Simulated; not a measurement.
# TeO2Sb2, r2SCAN: a self-consistent calculation at fixed positions

Program: an electronic-structure code (development build), plane waves with its own PAW datasets. The cell is a known structure type with other elements put in, at an estimated volume. It was generated, and needn't be a real material.

## Input

Lengths are in Å, energies in eV and positions fractional. Keys for the starting density, mixing and convergence are left out.

```yaml
crystal:
  lattice:
    - [0.0, 3.919116, 0.0]
    - [3.919116, 0.0, 0.0]
    - [1.959558, 1.959558, -6.194728]
  atoms:
    - { symbol: Te, position: [0.0, 0.0, 0.0], spin: 0.2 }
    - { symbol: O, position: [0.25, 0.75, 0.5], spin: 0.2 }
    - { symbol: O, position: [0.75, 0.25, 0.5], spin: 0.2 }
    - { symbol: Sb, position: [0.33839, 0.33839, 0.32322], spin: 0.2 }
    - { symbol: Sb, position: [0.66161, 0.66161, 0.67678], spin: 0.2 }
kpoints:
  mp_grid: { grid: [5, 5, 3], shift: [0.0, 0.0, 0.5] }
magnetization:
  spin_polarized: true
scf:
  occupations: { method: fermi_dirac, width: 0.0254 }
hamiltonian:
  pseudopotentials: { kind: paw }
  xc: r2scan
basis:
  ecutwfc: 500
total_charge: 1.0
```

## Result

- Free energy: -21139.5095 eV per cell, -4227.9019 eV per atom (its zero depends on the PAW datasets)
- Energy extrapolated to zero smearing: -21139.5065 eV per cell
- Valence electrons: 57
- k-points at the start of the run: 24
- Spin: collinear, with every site's spin moment under 0.01 μB

Electrons near each atom are the smooth valence density's integral over a sphere (radii in Å: Te 1.40, O 0.95, Sb 1.40). The spheres may overlap, only waves up to 11 Å⁻¹ are summed, and the values aren't ionic charges.

| Atom | Electrons |
|---|---|
| Te 1 | 13.87 |
| O 2 | 5.66 |
| O 3 | 5.66 |
| Sb 4 | 12.75 |
| Sb 5 | 12.75 |

Long-wave Fourier components of the smooth valence density, as its integral over the cell times exp(-iG·r), in electrons:

| h k l | d, Å | Re | Im |
|---|---|---|---|
| 0 0 1 | 6.195 | -8.61 | 0.00 |
| 0 1 0 | 3.737 | 0.27 | 0.00 |
| 0 1 1 | 3.737 | 0.27 | 0.00 |
| 1 0 0 | 3.737 | 0.27 | 0.00 |
| 1 0 1 | 3.737 | 0.27 | 0.00 |
| 0 0 2 | 3.097 | 7.58 | 0.00 |
| 0 1 2 | 2.843 | 25.5 | 0.00 |
| 0 1 -1 | 2.843 | 25.5 | 0.00 |
| 1 0 2 | 2.843 | 25.5 | 0.00 |
| 1 0 -1 | 2.843 | 25.5 | 0.00 |
| 1 1 1 | 2.771 | 16.6 | 0.00 |
| 1 -1 0 | 2.771 | 16.6 | 0.00 |
| 1 1 0 | 2.530 | 9.17 | 0.00 |
| 1 1 2 | 2.530 | 9.18 | 0.00 |

This state isn't known to be the ground state.
